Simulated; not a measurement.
# Ta2Co2N4, r2SCAN: a self-consistent calculation at fixed positions

Program: an electronic-structure code (development build), plane waves with its own PAW datasets. The cell is a known structure type with other elements put in, at an estimated volume. It was generated, and needn't be a real material.

## Input

Lengths are in Å, energies in eV and positions fractional. Keys for the starting density, mixing and convergence are left out.

```yaml
crystal:
  lattice:
    - [1.556094, 2.695239, 0.0]
    - [-1.556095, 0.898416, 5.768536]
    - [3.112189, -1.796823, 5.768536]
  atoms:
    - { symbol: Ta, position: [0.0, 0.0, 0.5] }
    - { symbol: Ta, position: [0.5, 0.5, 0.0] }
    - { symbol: Co, position: [0.0, 0.0, 0.0], spin: 3.0 }
    - { symbol: Co, position: [0.5, 0.5, 0.5], spin: 3.0 }
    - { symbol: "N", position: [0.0, 0.238, 0.119] }
    - { symbol: "N", position: [0.5, 0.738, 0.619] }
    - { symbol: "N", position: [0.0, 0.762, 0.881] }
    - { symbol: "N", position: [0.5, 0.262, 0.381] }
kpoints:
  mp_grid: { grid: [6, 4, 4], shift: [0.0, 0.5, 0.5] }
magnetization:
  spin_polarized: true
scf:
  occupations: { method: fermi_dirac }
hamiltonian:
  pseudopotentials: { kind: paw }
  xc: r2scan
basis:
  ecutwfc: 500
```

## Result

- Free energy: -31692.5092 eV per cell, -3961.5636 eV per atom (its zero depends on the PAW datasets)
- Energy extrapolated to zero smearing: -31692.4952 eV per cell
- Valence electrons: 80
- k-points at the start of the run: 32
- Spin: collinear
- Total spin moment of the cell: about 4.0 μB

Electrons near each atom are the smooth valence density's integral over a sphere (radii in Å: Ta 1.40, Co 1.39, N 1.02). The spheres may overlap, only waves up to 11 Å⁻¹ are summed, and the values aren't ionic charges. The spin moments are the program's own, from other spheres that don't overlap.

| Atom | Electrons | Spin moment, μB |
|---|---|---|
| Ta 1 | 12.33 | -0.03 |
| Ta 2 | 12.33 | -0.03 |
| Co 3 | 16.26 | 1.99 |
| Co 4 | 16.26 | 1.99 |
| N 5 | 5.30 | 0.03 |
| N 6 | 5.30 | 0.03 |
| N 7 | 5.30 | 0.03 |
| N 8 | 5.30 | 0.03 |

Long-wave Fourier components of the smooth valence density, as its integral over the cell times exp(-iG·r), in electrons:

| h k l | d, Å | Re | Im |
|---|---|---|---|
| 0 1 1 | 5.769 | -1.40 | 0.00 |
| 0 2 2 | 2.884 | 34.1 | 0.00 |
| 1 0 1 | 2.663 | 21.5 | 0.00 |
| 1 0 -1 | 2.663 | 21.5 | 0.00 |
| 0 1 -1 | 2.663 | 21.5 | 0.00 |
| 1 1 0 | 2.573 | 34.5 | 0.00 |
| 1 -1 0 | 2.573 | 34.5 | 0.00 |
| 0 0 2 | 2.573 | 34.5 | 0.00 |
| 1 -1 -2 | 2.288 | 19.8 | 0.00 |
| 1 1 2 | 2.288 | 19.8 | 0.00 |
| 0 2 0 | 2.288 | 19.8 | 0.00 |
| 1 -2 -1 | 2.127 | 4.26 | 0.00 |
| 1 2 1 | 2.127 | 4.26 | 0.00 |
| 0 1 3 | 2.127 | 4.26 | 0.00 |

This state isn't known to be the ground state.
